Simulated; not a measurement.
# Hg2PdHf, r2SCAN: a self-consistent calculation at fixed positions

Program: an electronic-structure code (development build), plane waves with its own PAW datasets. The cell is a known structure type with other elements put in, then strained and with its atoms displaced. It was generated, and needn't be a real material.

## Input

Lengths are in Å, energies in eV and positions fractional. Keys for the starting density, mixing and convergence are left out.

```yaml
crystal:
  lattice:
    - [-0.063077, 3.580155, 3.563979]
    - [3.383824, 0.000858, 3.500044]
    - [3.383491, 3.515887, 0.00119]
  atoms:
    - { symbol: Hg, position: [0.992708, 0.037201, 0.998986] }
    - { symbol: Hg, position: [0.729857, 0.738076, 0.763159] }
    - { symbol: Pd, position: [0.481504, 0.493012, 0.476336] }
    - { symbol: Hf, position: [0.248016, 0.232121, 0.283228] }
kpoints:
  mp_grid: { grid: [5, 5, 5], shift: [0.5, 0.5, 0.0] }
magnetization:
  spin_polarized: false
scf:
  occupations: { method: fermi_dirac }
  lower_state_search: "off"
hamiltonian:
  pseudopotentials: { kind: paw }
  xc: r2scan
basis:
  ecutwfc: 500
```

## Result

- Free energy: -50374.6673 eV per cell, -12593.6668 eV per atom (its zero depends on the PAW datasets)
- Energy extrapolated to zero smearing: -50374.6312 eV per cell
- Valence electrons: 84
- k-points at the start of the run: 63
- Spin: not polarised

Electrons near each atom are the smooth valence density's integral over a sphere (radii in Å: Hg 1.40, Pd 1.40, Hf 1.40). The spheres may overlap, only waves up to 11 Å⁻¹ are summed, and the values aren't ionic charges.

| Atom | Electrons |
|---|---|
| Hg 1 | 18.71 |
| Hg 2 | 18.59 |
| Pd 3 | 17.23 |
| Hf 4 | 23.67 |

Long-wave Fourier components of the smooth valence density, as its integral over the cell times exp(-iG·r), in electrons:

| h k l | d, Å | Re | Im |
|---|---|---|---|
| 1 0 0 | 4.111 | -0.44 | -6.11 |
| 0 1 0 | 4.013 | 1.89 | -9.04 |
| 0 0 1 | 4.013 | -1.67 | -6.60 |
| 1 1 1 | 4.012 | 5.06 | -1.97 |
| 1 0 1 | 3.547 | -6.01 | 7.33 |
| 1 1 0 | 3.530 | -5.88 | -5.74 |
| 0 1 1 | 3.414 | -6.31 | 1.28 |
| 2 1 1 | 2.525 | 44.9 | 4.17 |
| 1 -1 0 | 2.482 | 45.0 | 2.60 |
| 0 1 -1 | 2.480 | 44.2 | 2.87 |
| 1 0 -1 | 2.477 | 44.8 | 5.52 |
| 1 1 2 | 2.438 | 42.8 | -1.41 |
| 1 2 1 | 2.433 | 42.9 | 1.60 |
| 2 0 1 | 2.155 | 4.92 | 2.20 |

This state isn't known to be the ground state.
